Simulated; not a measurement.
# Si4Ca4Sn4Ru2, BLYP: a self-consistent calculation at fixed positions

Program: an electronic-structure code (development build), plane waves with its own PAW datasets. The cell is a stack of two films. It was generated, and needn't be a real material.

## Input

Lengths are in Å, energies in eV and positions fractional. Keys for the starting density, mixing and convergence are left out.

```yaml
crystal:
  lattice:
    - [5.524369, -0.012307, 0.040756]
    - [-1.645596, 5.41236, 0.002122]
    - [0.080177, 0.028728, 10.90214]
  atoms:
    - { symbol: Si, position: [0.690507, 0.57835, 0.088412] }
    - { symbol: Si, position: [0.541349, 0.129203, 0.383387] }
    - { symbol: Si, position: [0.354134, 0.260362, 0.200797] }
    - { symbol: Si, position: [0.212546, 0.807712, 0.479132] }
    - { symbol: Ca, position: [0.232427, 0.742, 0.17211] }
    - { symbol: Ca, position: [0.080049, 0.276491, 0.464317] }
    - { symbol: Ca, position: [0.806419, 0.118228, 0.116985] }
    - { symbol: Ca, position: [0.663375, 0.642269, 0.399338] }
    - { symbol: Sn, position: [0.299869, 0.223155, 0.851418] }
    - { symbol: Sn, position: [0.897015, 0.657614, 0.905369] }
    - { symbol: Sn, position: [0.782545, 0.087379, 0.741606] }
    - { symbol: Sn, position: [0.190355, 0.690635, 0.677547] }
    - { symbol: Ru, position: [0.430569, 0.770814, 0.88007] }
    - { symbol: Ru, position: [0.651765, 0.558943, 0.709462] }
kpoints:
  mp_grid: { grid: [4, 4, 2], shift: [0.0, 0.5, 0.0] }
magnetization:
  spin_polarized: false
scf:
  occupations: { method: fermi_dirac }
  lower_state_search: "off"
hamiltonian:
  pseudopotentials: { kind: paw }
  xc: blyp
basis:
  ecutwfc: 420
```

## Result

- Free energy: -45794.8854 eV per cell, -3271.0632 eV per atom (its zero depends on the PAW datasets)
- Energy extrapolated to zero smearing: -45794.7647 eV per cell
- Valence electrons: 144
- k-points at the start of the run: 16
- Spin: not polarised

Electrons near each atom are the smooth valence density's integral over a sphere (radii in Å: Si 1.40, Ca 1.40, Sn 1.40, Ru 1.40). The spheres may overlap, only waves up to 11 Å⁻¹ are summed, and the values aren't ionic charges.

| Atom | Electrons |
|---|---|
| Si 1 | 3.59 |
| Si 2 | 3.42 |
| Si 3 | 3.38 |
| Si 4 | 3.64 |
| Ca 5 | 8.53 |
| Ca 6 | 8.52 |
| Ca 7 | 8.51 |
| Ca 8 | 8.53 |
| Sn 9 | 12.25 |
| Sn 10 | 12.61 |
| Sn 11 | 12.30 |
| Sn 12 | 12.59 |
| Ru 13 | 15.18 |
| Ru 14 | 15.17 |

Long-wave Fourier components of the smooth valence density, as its integral over the cell times exp(-iG·r), in electrons:

| h k l | d, Å | Re | Im |
|---|---|---|---|
| 0 0 1 | 10.901 | 12.2 | 38.1 |
| 0 0 2 | 5.451 | -20.8 | 14.3 |
| 0 1 0 | 5.409 | -10.2 | 21.5 |
| 1 0 0 | 5.281 | -6.23 | 2.78 |
| 0 1 1 | 4.855 | -4.35 | -0.21 |
| 0 1 -1 | 4.835 | 17.6 | 13.8 |
| 1 0 1 | 4.782 | -7.22 | -5.64 |
| 1 0 -1 | 4.724 | -1.54 | 5.33 |
| 1 -1 0 | 4.494 | -1.03 | 4.98 |
| 1 -1 1 | 4.168 | -3.24 | -0.61 |
| 1 -1 -1 | 4.142 | -6.36 | -5.80 |
| 0 1 2 | 3.849 | -2.05 | -3.31 |
| 0 1 -2 | 3.829 | 1.24 | -1.81 |
| 1 0 2 | 3.823 | 14.0 | -14.3 |

This state isn't known to be the ground state.
